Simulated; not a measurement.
# TmCl4, PBE: a self-consistent calculation at fixed positions

Program: an electronic-structure code (development build), plane waves with its own PAW datasets. The system is an isolated atom, molecule or cluster in a periodic box.

## Input

Lengths are in Å, energies in eV and positions fractional. Keys for the starting density, mixing and convergence are left out.

```yaml
crystal:
  lattice:
    - [15.710651, 0.0, 0.0]
    - [0.0, 15.59097, 0.0]
    - [0.0, 0.0, 15.90671]
  atoms:
    - { symbol: Tm, position: [0.487149426, 0.453985041, 0.506125633] }
    - { symbol: Cl, position: [0.643990626, 0.358742216, 0.55504802] }
    - { symbol: Cl, position: [0.405615917, 0.37892121, 0.351621373] }
    - { symbol: Cl, position: [0.526540491, 0.641257784, 0.475231984] }
    - { symbol: Cl, position: [0.356009374, 0.449173172, 0.648378627] }
kpoints:
  mp_grid: { grid: [1, 1, 1], shift: [0.0, 0.0, 0.0] }
magnetization:
  spin_polarized: false
scf:
  occupations: { method: fermi_dirac }
  lower_state_search: "off"
hamiltonian:
  pseudopotentials: { kind: paw }
  xc: pbe
basis:
  ecutwfc: 420
```

## Result

- Free energy: -17232.8147 eV per cell, -3446.5629 eV per atom (its zero depends on the PAW datasets)
- Energy extrapolated to zero smearing: -17232.3843 eV per cell
- Valence electrons: 51
- k-points at the start of the run: 1
- Spin: not polarised

Electrons near each atom are the smooth valence density's integral over a sphere (radii in Å: Tm 1.40, Cl 1.28). The spheres may overlap, only waves up to 11 Å⁻¹ are summed, and the values aren't ionic charges.

| Atom | Electrons |
|---|---|
| Tm 1 | 20.48 |
| Cl 2 | 6.02 |
| Cl 3 | 6.01 |
| Cl 4 | 6.01 |
| Cl 5 | 6.00 |

Long-wave Fourier components of the smooth valence density, as its integral over the cell times exp(-iG·r), in electrons:

| h k l | d, Å | Re | Im |
|---|---|---|---|
| 0 0 1 | 15.907 | -43.7 | 2.13 |
| 1 0 0 | 15.711 | -43.1 | -4.51 |
| 0 1 0 | 15.591 | -41.5 | -13.2 |
| 1 0 1 | 11.178 | 37.6 | 0.98 |
| 1 0 -1 | 11.178 | 38.2 | 1.09 |
| 0 1 1 | 11.134 | 36.5 | 7.13 |
| 0 1 -1 | 11.134 | 34.9 | 12.8 |
| 1 1 0 | 11.067 | 34.0 | 14.8 |
| 1 -1 0 | 11.067 | 37.0 | -3.97 |
| 1 1 1 | 9.084 | -32.3 | -6.25 |
| 1 1 -1 | 9.084 | -30.4 | -12.6 |
| 1 -1 1 | 9.084 | -32.2 | 3.33 |
| 1 -1 -1 | 9.084 | -30.6 | 5.89 |
| 0 0 2 | 7.953 | 28.2 | -3.75 |

This state isn't known to be the ground state.
